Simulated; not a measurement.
# Al4Cu2Mg2, PBE: a self-consistent calculation at fixed positions

Program: an electronic-structure code (development build), plane waves with its own PAW datasets. The cell is disordered. It was generated, and needn't be a real material.

## Input

Lengths are in Å, energies in eV and positions fractional. Keys for the starting density, mixing and convergence are left out.

```yaml
crystal:
  lattice:
    - [3.222132, 0.205189, -3.898428]
    - [-1.282067, 6.068045, -0.297222]
    - [4.990453, -0.37432, 1.217509]
  atoms:
    - { symbol: Al, position: [0.653318, 0.842386, 0.779279] }
    - { symbol: Al, position: [0.586998, 0.263686, 0.016337] }
    - { symbol: Al, position: [0.154464, 0.018102, 0.928427] }
    - { symbol: Al, position: [0.188668, 0.175542, 0.513648] }
    - { symbol: Cu, position: [0.153428, 0.752971, 0.300666] }
    - { symbol: Cu, position: [0.661786, 0.924279, 0.311697] }
    - { symbol: Mg, position: [0.018838, 0.592164, 0.830458] }
    - { symbol: Mg, position: [0.660317, 0.405366, 0.517119] }
kpoints:
  mp_grid: { grid: [4, 3, 4], shift: [0.5, 0.5, 0.0] }
magnetization:
  spin_polarized: false
scf:
  occupations: { method: fermi_dirac }
  lower_state_search: "off"
hamiltonian:
  pseudopotentials: { kind: paw }
  xc: pbe
basis:
  ecutwfc: 420
```

## Result

- Free energy: -19246.0054 eV per cell, -2405.7507 eV per atom (its zero depends on the PAW datasets)
- Energy extrapolated to zero smearing: -19245.9464 eV per cell
- Valence electrons: 70
- k-points at the start of the run: 24
- Spin: not polarised

Electrons near each atom are the smooth valence density's integral over a sphere (radii in Å: Al 1.40, Cu 1.40, Mg 1.40). The spheres may overlap, only waves up to 11 Å⁻¹ are summed, and the values aren't ionic charges.

| Atom | Electrons |
|---|---|
| Al 1 | 2.30 |
| Al 2 | 2.08 |
| Al 3 | 2.19 |
| Al 4 | 2.22 |
| Cu 5 | 18.36 |
| Cu 6 | 18.51 |
| Mg 7 | 9.13 |
| Mg 8 | 9.05 |

Long-wave Fourier components of the smooth valence density, as the integral over the cell of the density times exp(-iG·r), in electrons:

| h k l | d, Å | Re | Im |
|---|---|---|---|
| 0 1 0 | 5.939 | 4.99 | 23.2 |
| 1 0 0 | 4.552 | 3.82 | 5.91 |
| 0 0 1 | 4.450 | -14.1 | -21.1 |
| 1 0 1 | 4.231 | 7.26 | -1.76 |
| 0 1 -1 | 4.184 | -19.7 | 17.7 |
| 1 -1 1 | 3.829 | 9.53 | 9.72 |
| 1 1 0 | 3.756 | 0.03 | 18.0 |
| 1 -1 0 | 3.485 | -19.4 | -5.28 |
| 1 1 1 | 3.159 | 4.16 | -4.59 |
| 0 1 1 | 3.153 | 15.2 | -19.1 |
| 0 2 0 | 2.969 | -1.14 | 12.5 |
| 0 2 -1 | 2.881 | -15.6 | -22.3 |
| 1 -2 1 | 2.699 | 15.2 | -4.73 |
| 1 0 -1 | 2.657 | 6.73 | -11.3 |

This state isn't known to be the ground state.
